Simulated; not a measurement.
# Ga8InRu3Tm3, PBE: a self-consistent calculation at fixed positions

Program: an electronic-structure code (development build), plane waves with its own PAW datasets. The cell is a crystal's, with a point defect. It was generated, and needn't be a real material.

## Input

Lengths are in Å, energies in eV and positions fractional. Keys for the starting density, mixing and convergence are left out.

```yaml
crystal:
  lattice:
    - [6.320164, 0.035928, -0.018667]
    - [0.035928, 6.391766, 0.169312]
    - [-0.018667, 0.169312, 6.431372]
  atoms:
    - { symbol: Ga, position: [0.487617, 0.495048, 0.492923] }
    - { symbol: Ga, position: [0.21804, 0.229224, 0.211536] }
    - { symbol: Ga, position: [0.790476, 0.204042, 0.191492] }
    - { symbol: Ga, position: [0.757671, 0.805031, 0.218613] }
    - { symbol: Ga, position: [0.209218, 0.812183, 0.232336] }
    - { symbol: Ga, position: [0.199683, 0.797733, 0.80175] }
    - { symbol: Ga, position: [0.784987, 0.803903, 0.791333] }
    - { symbol: In, position: [0.811355, 0.204815, 0.793216] }
    - { symbol: Ga, position: [0.21356, 0.236498, 0.76539] }
    - { symbol: Ru, position: [0.511576, 0.020417, 0.005881] }
    - { symbol: Ru, position: [0.998272, 0.478397, 0.003144] }
    - { symbol: Ru, position: [9.2e-05, 0.011756, 0.502088] }
    - { symbol: Tm, position: [0.997707, 0.506602, 0.478707] }
    - { symbol: Tm, position: [0.508014, 0.009594, 0.489517] }
    - { symbol: Tm, position: [0.509133, 0.516776, 0.998178] }
kpoints:
  mp_grid: { grid: [3, 3, 3], shift: [0.5, 0.5, 0.5] }
magnetization:
  spin_polarized: false
scf:
  occupations: { method: fermi_dirac }
  lower_state_search: "off"
hamiltonian:
  pseudopotentials: { kind: paw }
  xc: pbe
basis:
  ecutwfc: 420
```

## Result

- Free energy: -92237.2683 eV per cell, -6149.1512 eV per atom (its zero depends on the PAW datasets)
- Energy extrapolated to zero smearing: -92236.6904 eV per cell
- Valence electrons: 234
- k-points at the start of the run: 14
- Spin: not polarised

Electrons near each atom are the smooth valence density's integral over a sphere (radii in Å: Ga 1.40, In 1.40, Ru 1.40, Tm 1.40). The spheres may overlap, only waves up to 11 Å⁻¹ are summed, and the values aren't ionic charges.

| Atom | Electrons |
|---|---|
| Ga 1 | 11.88 |
| Ga 2 | 12.30 |
| Ga 3 | 12.49 |
| Ga 4 | 12.31 |
| Ga 5 | 12.14 |
| Ga 6 | 12.12 |
| Ga 7 | 12.26 |
| In 8 | 12.04 |
| Ga 9 | 12.23 |
| Ru 10 | 15.38 |
| Ru 11 | 15.31 |
| Ru 12 | 15.38 |
| Tm 13 | 21.01 |
| Tm 14 | 21.02 |
| Tm 15 | 20.97 |

Long-wave Fourier components of the smooth valence density, as its integral over the cell times exp(-iG·r), in electrons:

| h k l | d, Å | Re | Im |
|---|---|---|---|
| 0 0 1 | 6.425 | 3.55 | -5.63 |
| 0 1 0 | 6.385 | 6.70 | -4.58 |
| 1 0 0 | 6.320 | 3.83 | 2.30 |
| 0 1 1 | 4.653 | -15.7 | -0.97 |
| 1 0 -1 | 4.520 | -16.9 | 1.85 |
| 1 1 0 | 4.518 | -18.3 | 1.56 |
| 1 0 1 | 4.491 | -15.0 | 7.85 |
| 1 -1 0 | 4.466 | -12.7 | 7.75 |
| 0 1 -1 | 4.414 | -15.3 | -0.23 |
| 1 1 1 | 3.754 | 9.86 | -0.67 |
| 1 -1 -1 | 3.740 | 7.64 | -2.49 |
| 1 1 -1 | 3.640 | 12.7 | -7.38 |
| 1 -1 1 | 3.598 | 7.51 | 9.42 |
| 0 0 2 | 3.212 | 23.6 | 6.19 |

This state isn't known to be the ground state.
